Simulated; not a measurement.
# Cd6Lu2, PBE: a self-consistent calculation at fixed positions

Program: an electronic-structure code (development build), plane waves with its own PAW datasets. The cell matches entry 1524111 of the Crystallography Open Database, at 0.989 times its volume per atom.

## Input

Lengths are in Å, energies in eV and positions fractional. Keys for the starting density, mixing and convergence are left out.

```yaml
crystal:
  lattice:
    - [3.557147, 5.239568, 0.0]
    - [3.557147, -5.239568, 0.0]
    - [0.0, 0.0, -4.753823]
  atoms:
    - { symbol: Cd, position: [0.3079, 0.1179, 0.75] }
    - { symbol: Cd, position: [0.6921, 0.8821, 0.25] }
    - { symbol: Cd, position: [0.1179, 0.3079, 0.25] }
    - { symbol: Cd, position: [0.8821, 0.6921, 0.75] }
    - { symbol: Lu, position: [0.3679, 0.6321, 0.75] }
    - { symbol: Lu, position: [0.6321, 0.3679, 0.25] }
    - { symbol: Cd, position: [0.8249, 0.1751, 0.75] }
    - { symbol: Cd, position: [0.1751, 0.8249, 0.25] }
kpoints:
  mp_grid: { grid: [3, 3, 4], shift: [0.0, 0.0, 0.5] }
magnetization:
  spin_polarized: false
scf:
  occupations: { method: fermi_dirac }
  lower_state_search: "off"
hamiltonian:
  pseudopotentials: { kind: paw }
  xc: pbe
basis:
  ecutwfc: 420
```

## Result

- Free energy: -78993.3443 eV per cell, -9874.1680 eV per atom (its zero depends on the PAW datasets)
- Energy extrapolated to zero smearing: -78993.2767 eV per cell
- Valence electrons: 170
- k-points at the start of the run: 8
- Spin: not polarised

Electrons near each atom are the smooth valence density's integral over a sphere (radii in Å: Cd 1.40, Lu 1.40). The spheres may overlap, only waves up to 11 Å⁻¹ are summed, and the values aren't ionic charges.

| Atom | Electrons |
|---|---|
| Cd 1 | 18.84 |
| Cd 2 | 18.84 |
| Cd 3 | 18.84 |
| Cd 4 | 18.84 |
| Lu 5 | 22.81 |
| Lu 6 | 22.81 |
| Cd 7 | 18.82 |
| Cd 8 | 18.82 |

Long-wave Fourier components of the smooth valence density, as its integral over the cell times exp(-iG·r), in electrons:

| h k l | d, Å | Re | Im |
|---|---|---|---|
| 0 1 0 | 5.886 | -0.23 | 0.00 |
| 1 0 0 | 5.886 | -0.23 | 0.00 |
| 1 -1 0 | 5.240 | 1.25 | 0.00 |
| 0 1 1 | 3.698 | -8.92 | 0.00 |
| 0 1 -1 | 3.698 | 8.92 | 0.00 |
| 1 0 1 | 3.698 | 8.92 | 0.00 |
| 1 0 -1 | 3.698 | -8.92 | 0.00 |
| 1 1 0 | 3.557 | 14.0 | 0.00 |
| 1 -1 1 | 3.521 | -5.86 | 0.00 |
| 1 -1 -1 | 3.521 | 5.86 | 0.00 |
| 1 -2 0 | 3.135 | -2.36 | 0.00 |
| 2 -1 0 | 3.135 | -2.36 | 0.00 |
| 0 2 0 | 2.943 | -36.2 | 0.00 |
| 2 0 0 | 2.943 | -36.2 | 0.00 |

This state isn't known to be the ground state.
